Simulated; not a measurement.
# Gd2O2, PBE +U: a self-consistent calculation at fixed positions

Program: an electronic-structure code (development build), plane waves with its own PAW datasets. The cell is strained, with displaced atoms. It was generated, and needn't be a real material.

## Input

Lengths are in Å, energies in eV and positions fractional. Keys for the starting density, mixing and convergence are left out.

```yaml
crystal:
  lattice:
    - [-2.696742, 5.248647, 2.603226]
    - [2.716301, 0.00033, 2.622124]
    - [2.721559, 2.639196, -0.004928]
  atoms:
    - { symbol: Gd, position: [0.966976, 0.98914, 0.055659], spin: 7.0 }
    - { symbol: Gd, position: [0.529215, 0.528, 0.997086], spin: 7.0 }
    - { symbol: O, position: [0.128519, 0.35966, 0.248957] }
    - { symbol: O, position: [0.616839, 0.85618, 0.265206] }
kpoints:
  mp_grid: { grid: [3, 6, 6], shift: [0.5, 0.0, 0.5] }
magnetization:
  spin_polarized: true
scf:
  occupations: { method: fermi_dirac }
hamiltonian:
  pseudopotentials: { kind: paw }
  xc: pbe
  hubbard:
    projectors: all-electron-ortho-atomic
    sites: [{ species: Gd, l: f, u_eff: 2.6 }, { species: O, l: p, u_eff: 0.0 }]
    v: [{ species: [Gd, O], l: [f, p], v: 1.13, r_cut: 2.535 }]
basis:
  ecutwfc: 420
```

## Result

- Free energy: -19804.2566 eV per cell, -4951.0642 eV per atom (its zero depends on the PAW datasets)
- Energy extrapolated to zero smearing: -19804.2174 eV per cell
- Valence electrons: 48
- k-points at the start of the run: 54
- Spin: collinear
- Total spin moment of the cell: about 15.5 μB

Electrons near each atom are the smooth valence density's integral over a sphere (radii in Å: Gd 1.40, O 0.95). The spheres may overlap, only waves up to 11 Å⁻¹ are summed, and the values aren't ionic charges. The spin moments are the program's own, from other spheres that don't overlap.

| Atom | Electrons | Spin moment, μB |
|---|---|---|
| Gd 1 | 15.88 | 6.83 |
| Gd 2 | 15.92 | 6.83 |
| O 3 | 5.63 | 0.01 |
| O 4 | 5.79 | 0.01 |

Long-wave Fourier components of the smooth valence density, as its integral over the cell times exp(-iG·r), in electrons:

| h k l | d, Å | Re | Im |
|---|---|---|---|
| 1 0 0 | 6.103 | -0.30 | 5.67 |
| 0 1 1 | 3.258 | -0.62 | -1.64 |
| 1 0 1 | 3.190 | 0.07 | 0.17 |
| 0 1 0 | 3.175 | -0.01 | 2.74 |
| 0 0 1 | 3.075 | 20.3 | -12.6 |
| 1 -1 0 | 3.067 | 22.0 | 10.5 |
| 1 1 1 | 3.067 | 19.9 | 4.80 |
| 2 0 0 | 3.052 | 19.8 | -8.62 |
| 1 -1 -1 | 2.714 | 9.45 | 4.67 |
| 2 0 1 | 2.632 | 9.60 | -2.43 |
| 1 1 0 | 2.620 | 9.27 | -1.74 |
| 1 0 -1 | 2.447 | -0.58 | 5.75 |
| 2 -1 0 | 2.446 | -0.01 | 4.13 |
| 2 1 1 | 2.410 | 1.26 | 5.13 |

This state isn't known to be the ground state.
